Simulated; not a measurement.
# Pd2O2, PBE +U: a self-consistent calculation at fixed positions

Program: an electronic-structure code (development build), plane waves with its own PAW datasets. The cell is a known structure type with other elements put in, at an estimated volume. It was generated, and needn't be a real material.

## Input

Lengths are in Å, energies in eV and positions fractional. Keys for the starting density, mixing and convergence are left out.

```yaml
crystal:
  lattice:
    - [4.46511499, 2.2325575, 2.2325575]
    - [2.2325575, 4.46511499, 2.2325575]
    - [2.2325575, 2.2325575, 4.46511499]
  atoms:
    - { symbol: Pd, position: [0.0, 0.0, 0.0], spin: 2.0 }
    - { symbol: Pd, position: [0.5, 0.5, 0.5], spin: 2.0 }
    - { symbol: O, position: [0.25, 0.25, 0.25] }
    - { symbol: O, position: [0.75, 0.75, 0.75] }
kpoints:
  mp_grid: { grid: [7, 7, 7], shift: [0.5, 0.5, 0.5] }
magnetization:
  spin_polarized: true
scf:
  occupations: { method: fermi_dirac }
hamiltonian:
  pseudopotentials: { kind: paw }
  xc: pbe
  hubbard:
    projectors: all-electron-ortho-atomic
    sites: [{ species: Pd, l: d, u_eff: 1.31 }]
basis:
  ecutwfc: 420
```

## Result

- Free energy: -15074.4568 eV per cell, -3768.6142 eV per atom (its zero depends on the PAW datasets)
- Energy extrapolated to zero smearing: -15074.4433 eV per cell
- Valence electrons: 48
- k-points at the start of the run: 172 (the crystal's symmetry wasn't imposed)
- Spin: collinear
- Total spin moment of the cell: about 0.0 μB

Electrons near each atom are the smooth valence density's integral over a sphere (radii in Å: Pd 1.40, O 0.95). The spheres may overlap, only waves up to 11 Å⁻¹ are summed, and the values aren't ionic charges. The spin moments are the program's own, from other spheres that don't overlap.

| Atom | Electrons | Spin moment, μB |
|---|---|---|
| Pd 1 | 17.20 | -0.75 |
| Pd 2 | 17.20 | 0.75 |
| O 3 | 5.57 | 0.00 |
| O 4 | 5.57 | 0.00 |

Long-wave Fourier components of the smooth valence density, as the integral over the cell of the density times exp(-iG·r), in electrons:

| h k l | d, Å | Re | Im |
|---|---|---|---|
| 2 2 2 | 2.578 | 12.5 | 0.00 |
| 0 1 1 | 2.578 | 12.5 | 0.00 |
| 1 0 1 | 2.578 | 12.5 | 0.00 |
| 1 1 0 | 2.578 | 12.5 | 0.00 |
| 2 1 1 | 2.233 | 24.1 | 0.00 |
| 1 1 2 | 2.233 | 24.1 | 0.00 |
| 1 2 1 | 2.233 | 24.1 | 0.00 |
| 3 2 3 | 1.579 | 13.6 | 0.00 |
| 2 3 3 | 1.579 | 13.6 | 0.00 |
| 3 3 2 | 1.579 | 13.6 | 0.00 |
| 1 0 -1 | 1.579 | 13.6 | 0.00 |
| 1 -1 0 | 1.579 | 13.6 | 0.00 |
| 0 1 -1 | 1.579 | 13.6 | 0.00 |
| 3 3 4 | 1.346 | 3.50 | 0.00 |

This state isn't known to be the ground state.
